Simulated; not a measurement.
# Mo4S8Al, a composed functional: a self-consistent calculation at fixed positions

Program: an electronic-structure code (development build), plane waves with its own PAW datasets. The cell matches entry 8104195 of the Crystallography Open Database, at 1.019 times its volume per atom.

## Input

Lengths are in Å, energies in eV and positions fractional. Keys for the starting density, mixing and convergence are left out.

```yaml
crystal:
  lattice:
    - [6.89282408, 0.0, 0.0]
    - [3.40736947, 5.99172569, 0.0]
    - [3.40736947, 1.98210452, 5.65438987]
  atoms:
    - { symbol: Mo, position: [0.399, 0.399, 0.399] }
    - { symbol: S, position: [0.636, 0.636, 0.636] }
    - { symbol: S, position: [0.64, 0.64, 0.097] }
    - { symbol: S, position: [0.097, 0.64, 0.64] }
    - { symbol: S, position: [0.64, 0.097, 0.64] }
    - { symbol: Al, position: [0.0, 0.0, 0.0] }
    - { symbol: S, position: [0.144, 0.144, 0.606] }
    - { symbol: S, position: [0.606, 0.144, 0.144] }
    - { symbol: S, position: [0.144, 0.606, 0.144] }
    - { symbol: S, position: [0.136, 0.136, 0.136] }
    - { symbol: Mo, position: [0.399, 0.399, 0.814] }
    - { symbol: Mo, position: [0.814, 0.399, 0.399] }
    - { symbol: Mo, position: [0.399, 0.814, 0.399] }
kpoints:
  mp_grid: { grid: [3, 3, 3], shift: [0.5, 0.5, 0.5] }
magnetization:
  spin_polarized: false
scf:
  occupations: { method: fermi_dirac }
  lower_state_search: "off"
hamiltonian:
  pseudopotentials: { kind: paw }
  xc:
    exchange: { pbe: { weight: 1.0, kappa: 0.932, mu: 0.2703 } }
    correlation: pbesol
basis:
  ecutwfc: 420
```

## Result

- Free energy: -27882.9209 eV per cell, -2144.8401 eV per atom (its zero depends on the PAW datasets)
- Energy extrapolated to zero smearing: -27882.8084 eV per cell
- Valence electrons: 107
- k-points at the start of the run: 6
- Spin: not polarised

Electrons near each atom are the smooth valence density's integral over a sphere (radii in Å: Mo 1.40, S 1.32, Al 1.40). The spheres may overlap, only waves up to 11 Å⁻¹ are summed, and the values aren't ionic charges.

| Atom | Electrons |
|---|---|
| Mo 1 | 12.89 |
| S 2 | 5.59 |
| S 3 | 5.54 |
| S 4 | 5.54 |
| S 5 | 5.54 |
| Al 6 | 2.55 |
| S 7 | 5.51 |
| S 8 | 5.51 |
| S 9 | 5.51 |
| S 10 | 5.49 |
| Mo 11 | 12.82 |
| Mo 12 | 12.82 |
| Mo 13 | 12.82 |

Long-wave Fourier components of the smooth valence density, as its integral over the cell times exp(-iG·r), in electrons:

| h k l | d, Å | Re | Im |
|---|---|---|---|
| 0 0 1 | 5.654 | -21.7 | -9.83 |
| 0 1 0 | 5.654 | -21.7 | -9.83 |
| 1 0 0 | 5.654 | -21.7 | -9.83 |
| 1 1 1 | 5.612 | -19.9 | 10.3 |
| 0 1 1 | 4.888 | 9.37 | -0.16 |
| 1 0 1 | 4.888 | 9.37 | -0.16 |
| 1 1 0 | 4.888 | 9.37 | -0.16 |
| 1 -1 0 | 3.466 | 3.64 | 0.00 |
| 1 0 -1 | 3.466 | 3.64 | 0.00 |
| 0 1 -1 | 3.466 | 3.64 | 0.00 |
| 1 2 1 | 3.446 | 3.27 | -1.16 |
| 2 1 1 | 3.446 | 3.27 | -1.16 |
| 1 1 2 | 3.446 | 3.27 | -1.16 |
| 1 1 -1 | 2.955 | 7.83 | 10.5 |

This state isn't known to be the ground state.
